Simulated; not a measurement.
# HSiGaSr, r2SCAN with spin-orbit coupling: a self-consistent calculation at fixed positions

Program: an electronic-structure code (development build), plane waves with its own PAW datasets. The cell is a known structure type with other elements put in, then strained and with its atoms displaced. It was generated, and needn't be a real material.

## Input

Lengths are in Å, energies in eV and positions fractional. Keys for the starting density, mixing and convergence are left out.

```yaml
crystal:
  lattice:
    - [4.170279, 0.001202, 0.052921]
    - [-2.084098, 3.633416, 0.038217]
    - [0.061609, 0.086944, 4.804141]
  atoms:
    - { symbol: H, position: [0.656969, 0.318144, 0.929916] }
    - { symbol: Si, position: [0.332228, 0.660857, 0.437585] }
    - { symbol: Ga, position: [0.67771, 0.345633, 0.553596] }
    - { symbol: Sr, position: [0.991731, 0.991483, 0.002124] }
kpoints:
  mp_grid: { grid: [5, 5, 4], shift: [0.5, 0.0, 0.5] }
magnetization:
  noncollinear: true
  spin_orbit: true
scf:
  occupations: { method: fermi_dirac, width: 0.068 }
hamiltonian:
  pseudopotentials: { kind: paw_fr }
  xc: r2scan
basis:
  ecutwfc: 500
```

## Result

- Free energy: -7995.3285 eV per cell, -1998.8321 eV per atom (its zero depends on the PAW datasets)
- Energy extrapolated to zero smearing: -7995.3285 eV per cell
- Valence electrons: 28
- k-points at the start of the run: 50
- Spin: spinor wavefunctions, with every site's spin moment under 0.01 μB

Electrons near each atom are the smooth valence density's integral over a sphere (radii in Å: H 0.66, Si 1.40, Ga 1.40, Sr 1.40). The spheres may overlap, only waves up to 11 Å⁻¹ are summed, and the values aren't ionic charges.

| Atom | Electrons |
|---|---|
| H 1 | 0.68 |
| Si 2 | 3.39 |
| Ga 3 | 12.25 |
| Sr 4 | 8.06 |

Long-wave Fourier components of the smooth valence density, as the integral over the cell of the density times exp(-iG·r), in electrons:

| h k l | d, Å | Re | Im |
|---|---|---|---|
| 0 0 1 | 4.801 | -4.91 | 2.95 |
| 0 1 0 | 3.632 | -1.32 | -7.17 |
| 1 -1 0 | 3.616 | -0.60 | -7.81 |
| 1 0 0 | 3.616 | -0.13 | 8.39 |
| 0 1 1 | 2.948 | 12.7 | 4.21 |
| 1 0 1 | 2.945 | 5.05 | -7.35 |
| 1 -1 1 | 2.894 | 11.8 | 4.50 |
| 1 -1 -1 | 2.882 | 5.44 | 7.45 |
| 0 1 -1 | 2.848 | 6.20 | 7.45 |
| 1 0 -1 | 2.834 | 11.2 | -4.70 |
| 0 0 2 | 2.400 | 10.2 | -4.32 |
| 1 -2 0 | 2.094 | 10.3 | 0.40 |
| 1 1 0 | 2.094 | 10.2 | -0.70 |
| 2 -1 0 | 2.085 | 10.2 | -0.30 |

This state isn't known to be the ground state.
